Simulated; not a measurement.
# S, PBE: a self-consistent calculation at fixed positions

Program: an electronic-structure code (development build), plane waves with its own PAW datasets. The system is an isolated atom, molecule or cluster in a periodic box.

## Input

Lengths are in Å, energies in eV and positions fractional. Keys for the starting density, mixing and convergence are left out.

```yaml
crystal:
  lattice:
    - [7.823219, 0.0, 0.0]
    - [0.0, 7.976838, 0.0]
    - [0.0, 0.0, 7.741087]
  atoms:
    - { symbol: S, position: [0.068576, 0.565653, 0.64243] }
kpoints:
  mp_grid: { grid: [1, 1, 1], shift: [0.0, 0.0, 0.0] }
magnetization:
  spin_polarized: false
scf:
  occupations: { method: fermi_dirac }
  lower_state_search: "off"
hamiltonian:
  pseudopotentials: { kind: paw }
  xc: pbe
basis:
  ecutwfc: 420
```

## Result

- Free energy: -898.3435 eV per cell, -898.3435 eV per atom (its zero depends on the PAW datasets)
- Energy extrapolated to zero smearing: -898.1526 eV per cell
- Valence electrons: 6
- k-points at the start of the run: 1
- Spin: not polarised

Electrons near each atom are the smooth valence density's integral over a sphere (radii in Å: S 1.32). The spheres may overlap, only waves up to 11 Å⁻¹ are summed, and the values aren't ionic charges.

| Atom | Electrons |
|---|---|
| S 1 | 4.69 |

Long-wave Fourier components of the smooth valence density, as its integral over the cell times exp(-iG·r), in electrons:

| h k l | d, Å | Re | Im |
|---|---|---|---|
| 0 1 0 | 7.977 | -4.82 | 2.11 |
| 1 0 0 | 7.823 | 4.76 | -2.19 |
| 0 0 1 | 7.741 | -3.27 | 4.08 |
| 1 1 0 | 5.585 | -3.07 | 3.44 |
| 1 -1 0 | 5.585 | -4.61 | 0.08 |
| 0 1 1 | 5.555 | 1.20 | -4.44 |
| 0 1 -1 | 5.555 | 4.07 | 2.13 |
| 1 0 1 | 5.503 | -1.11 | 4.44 |
| 1 0 -1 | 5.503 | -4.09 | -2.05 |
| 1 1 1 | 4.529 | -0.67 | -3.98 |
| 1 1 -1 | 4.529 | 4.03 | 0.21 |
| 1 -1 1 | 4.529 | 2.47 | -3.19 |
| 1 -1 -1 | 4.529 | 2.58 | 3.10 |
| 0 2 0 | 3.988 | 2.45 | -2.65 |

This state isn't known to be the ground state.
